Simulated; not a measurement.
# Ba2Te2, a composed functional: a self-consistent calculation at fixed positions

Program: an electronic-structure code (development build), plane waves with its own PAW datasets. The cell is a known structure type with other elements put in, at an estimated volume, with no exact symmetry. It was generated, and needn't be a real material.

## Input

Lengths are in Å, energies in eV and positions fractional. Keys for the starting density, mixing and convergence are left out.

```yaml
crystal:
  lattice:
    - [-3.4045426, 6.84140656, 3.45930613]
    - [3.3820629, 0.00281364, 3.43119814]
    - [3.3598175, 3.3858107, 0.02505904]
  atoms:
    - { symbol: Ba, position: [0.00582, 0.011825, 0.98744] }
    - { symbol: Ba, position: [0.497862, 0.488951, 0.997282] }
    - { symbol: Te, position: [0.247749, 0.749935, 0.490544] }
    - { symbol: Te, position: [0.758574, 0.269222, 0.500493] }
kpoints:
  mp_grid: { grid: [3, 5, 5], shift: [0.0, 0.0, 0.0] }
magnetization:
  spin_polarized: false
scf:
  occupations: { method: cold, width: 0.0104 }
  lower_state_search: "off"
hamiltonian:
  pseudopotentials: { kind: paw }
  xc: { exchange: pbe, correlation: pbe }
basis:
  ecutwfc: 420
```

## Result

- Free energy: -25865.9979 eV per cell, -6466.4995 eV per atom (its zero depends on the PAW datasets)
- Energy extrapolated to zero smearing: -25865.9979 eV per cell
- Valence electrons: 52
- k-points at the start of the run: 38
- Spin: not polarised

Electrons near each atom are the smooth valence density's integral over a sphere (radii in Å: Ba 1.40, Te 1.40). The spheres may overlap, only waves up to 11 Å⁻¹ are summed, and the values aren't ionic charges.

| Atom | Electrons |
|---|---|
| Ba 1 | 7.39 |
| Ba 2 | 7.38 |
| Te 3 | 14.26 |
| Te 4 | 14.24 |

Long-wave Fourier components of the smooth valence density, as its integral over the cell times exp(-iG·r), in electrons:

| h k l | d, Å | Re | Im |
|---|---|---|---|
| 1 0 0 | 7.902 | 1.01 | -0.42 |
| 0 1 0 | 4.118 | -1.44 | -0.68 |
| 1 0 1 | 4.078 | -1.55 | 0.05 |
| 0 1 1 | 4.077 | 2.21 | -0.51 |
| 2 0 0 | 3.951 | -13.0 | 0.69 |
| 1 1 1 | 3.934 | -12.8 | 1.54 |
| 1 -1 0 | 3.930 | -13.0 | -1.03 |
| 0 0 1 | 3.896 | -13.0 | -0.16 |
| 1 1 0 | 3.425 | 29.4 | -1.81 |
| 2 0 1 | 3.402 | 29.3 | -0.04 |
| 1 -1 -1 | 3.376 | 29.1 | -0.21 |
| 2 1 1 | 3.145 | -3.09 | -0.46 |
| 2 -1 0 | 3.123 | -0.13 | 0.17 |
| 1 0 -1 | 3.105 | -0.07 | -0.41 |

This state isn't known to be the ground state.
